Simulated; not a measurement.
# Y3Ga3Mg3, r2SCAN: a self-consistent calculation at fixed positions

Program: an electronic-structure code (development build), plane waves with its own PAW datasets. The cell is strained, with displaced atoms. It was generated, and needn't be a real material.

## Input

Lengths are in Å, energies in eV and positions fractional. Keys for the starting density, mixing and convergence are left out.

```yaml
crystal:
  lattice:
    - [3.505604, 6.211332, -0.095748]
    - [-3.601683, 6.266803, -0.040305]
    - [-0.033717, -0.047769, 4.360862]
  atoms:
    - { symbol: "Y", position: [0.542888, 0.420383, 0.493744] }
    - { symbol: "Y", position: [0.437577, 0.964588, 0.476272] }
    - { symbol: "Y", position: [0.06421, 0.519266, 0.498298] }
    - { symbol: Ga, position: [0.280879, 0.358781, 0.002294] }
    - { symbol: Ga, position: [0.677326, 0.642829, 0.984748] }
    - { symbol: Ga, position: [0.970537, 0.007415, 0.531452] }
    - { symbol: Mg, position: [0.223125, 0.788615, 0.992094] }
    - { symbol: Mg, position: [0.783666, 0.955223, 0.061544] }
    - { symbol: Mg, position: [0.082246, 0.188069, 0.017611] }
kpoints:
  mp_grid: { grid: [3, 3, 4], shift: [0.5, 0.0, 0.0] }
magnetization:
  spin_polarized: false
scf:
  occupations: { method: cold, width: 0.0278 }
  lower_state_search: "off"
hamiltonian:
  pseudopotentials: { kind: paw }
  xc: r2scan
basis:
  ecutwfc: 500
```

## Result

- Free energy: -28731.2517 eV per cell, -3192.3613 eV per atom (its zero depends on the PAW datasets)
- Energy extrapolated to zero smearing: -28731.2514 eV per cell
- Valence electrons: 102
- k-points at the start of the run: 19
- Spin: not polarised

Electrons near each atom are the smooth valence density's integral over a sphere (radii in Å: Y 1.40, Ga 1.40, Mg 1.40). The spheres may overlap, only waves up to 11 Å⁻¹ are summed, and the values aren't ionic charges.

| Atom | Electrons |
|---|---|
| Y 1 | 8.84 |
| Y 2 | 8.87 |
| Y 3 | 9.05 |
| Ga 4 | 12.49 |
| Ga 5 | 12.09 |
| Ga 6 | 12.19 |
| Mg 7 | 9.17 |
| Mg 8 | 9.07 |
| Mg 9 | 9.24 |

Long-wave Fourier components of the smooth valence density, as the integral over the cell of the density times exp(-iG·r), in electrons:

| h k l | d, Å | Re | Im |
|---|---|---|---|
| 1 1 0 | 6.237 | -0.13 | 0.76 |
| 0 1 0 | 6.217 | 3.15 | 1.21 |
| 1 0 0 | 6.133 | 6.69 | -7.89 |
| 0 0 1 | 4.360 | 13.0 | -2.09 |
| 1 2 0 | 3.614 | 18.5 | 3.15 |
| 1 1 -1 | 3.611 | -12.2 | -7.66 |
| 1 0 -1 | 3.595 | -1.70 | -5.25 |
| 0 1 1 | 3.574 | -6.14 | 1.55 |
| 0 1 -1 | 3.565 | -4.09 | 5.90 |
| 2 1 0 | 3.564 | 10.3 | 6.09 |
| 1 -1 0 | 3.553 | 23.4 | 9.56 |
| 1 1 1 | 3.537 | -7.43 | -1.80 |
| 1 0 1 | 3.513 | 0.46 | -2.67 |
| 2 2 0 | 3.119 | 3.76 | 3.05 |

This state isn't known to be the ground state.
